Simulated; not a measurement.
# Ag9AuLu2, r2SCAN: a self-consistent calculation at fixed positions

Program: an electronic-structure code (development build), plane waves with its own PAW datasets. The cell is a crystal's, with a point defect. It was generated, and needn't be a real material.

## Input

Lengths are in Å, energies in eV and positions fractional. Keys for the starting density, mixing and convergence are left out.

```yaml
crystal:
  lattice:
    - [5.698959, -0.06501, 0.150971]
    - [-2.90578, 4.79539, -0.033609]
    - [0.249367, 0.079871, 9.476897]
  atoms:
    - { symbol: Ag, position: [0.316095, 0.653943, 0.666883] }
    - { symbol: Ag, position: [0.71907, 0.346781, 0.135837] }
    - { symbol: Ag, position: [0.101016, 0.806008, 0.979834] }
    - { symbol: Ag, position: [0.323502, 0.118105, 0.43979] }
    - { symbol: Ag, position: [0.145266, 0.324578, 0.971079] }
    - { symbol: Au, position: [0.819647, 0.16213, 0.45919] }
    - { symbol: Ag, position: [0.653645, 0.82537, 0.926318] }
    - { symbol: Ag, position: [0.811138, 0.646518, 0.43067] }
    - { symbol: Ag, position: [0.960253, 0.962149, 0.207101] }
    - { symbol: Ag, position: [0.984129, 0.012366, 0.703586] }
    - { symbol: Lu, position: [0.351214, 0.702455, 0.243005] }
    - { symbol: Lu, position: [0.6372, 0.294654, 0.762864] }
kpoints:
  mp_grid: { grid: [4, 4, 2], shift: [0.0, 0.5, 0.0] }
magnetization:
  spin_polarized: false
scf:
  occupations: { method: fermi_dirac }
  lower_state_search: "off"
hamiltonian:
  pseudopotentials: { kind: paw }
  xc: r2scan
basis:
  ecutwfc: 500
```

## Result

- Free energy: -111086.6962 eV per cell, -9257.2247 eV per atom (its zero depends on the PAW datasets)
- Energy extrapolated to zero smearing: -111086.6248 eV per cell
- Valence electrons: 240
- k-points at the start of the run: 16
- Spin: not polarised

Electrons near each atom are the smooth valence density's integral over a sphere (radii in Å: Ag 1.40, Au 1.40, Lu 1.40). The spheres may overlap, only waves up to 11 Å⁻¹ are summed, and the values aren't ionic charges.

| Atom | Electrons |
|---|---|
| Ag 1 | 17.90 |
| Ag 2 | 17.98 |
| Ag 3 | 18.17 |
| Ag 4 | 18.09 |
| Ag 5 | 18.11 |
| Au 6 | 17.83 |
| Ag 7 | 18.17 |
| Ag 8 | 18.13 |
| Ag 9 | 18.21 |
| Ag 10 | 18.09 |
| Lu 11 | 22.62 |
| Lu 12 | 22.58 |

Long-wave Fourier components of the smooth valence density, as its integral over the cell times exp(-iG·r), in electrons:

| h k l | d, Å | Re | Im |
|---|---|---|---|
| 0 0 1 | 9.466 | 6.79 | -3.37 |
| 1 -1 0 | 4.938 | 2.35 | 1.63 |
| 1 0 0 | 4.835 | 15.0 | 11.3 |
| 0 1 0 | 4.761 | 17.2 | 6.12 |
| 0 0 2 | 4.733 | -3.08 | 8.09 |
| 1 -1 1 | 4.445 | -2.98 | 12.6 |
| 1 0 1 | 4.404 | 4.40 | -11.1 |
| 1 -1 -1 | 4.314 | 4.76 | 6.90 |
| 0 1 1 | 4.285 | 7.76 | 9.87 |
| 0 1 -1 | 4.223 | -22.7 | 9.78 |
| 1 0 -1 | 4.214 | 11.4 | 1.25 |
| 1 -1 2 | 3.481 | 16.9 | 3.52 |
| 1 0 2 | 3.478 | 11.7 | -6.37 |
| 0 1 2 | 3.388 | 1.66 | 0.63 |

This state isn't known to be the ground state.
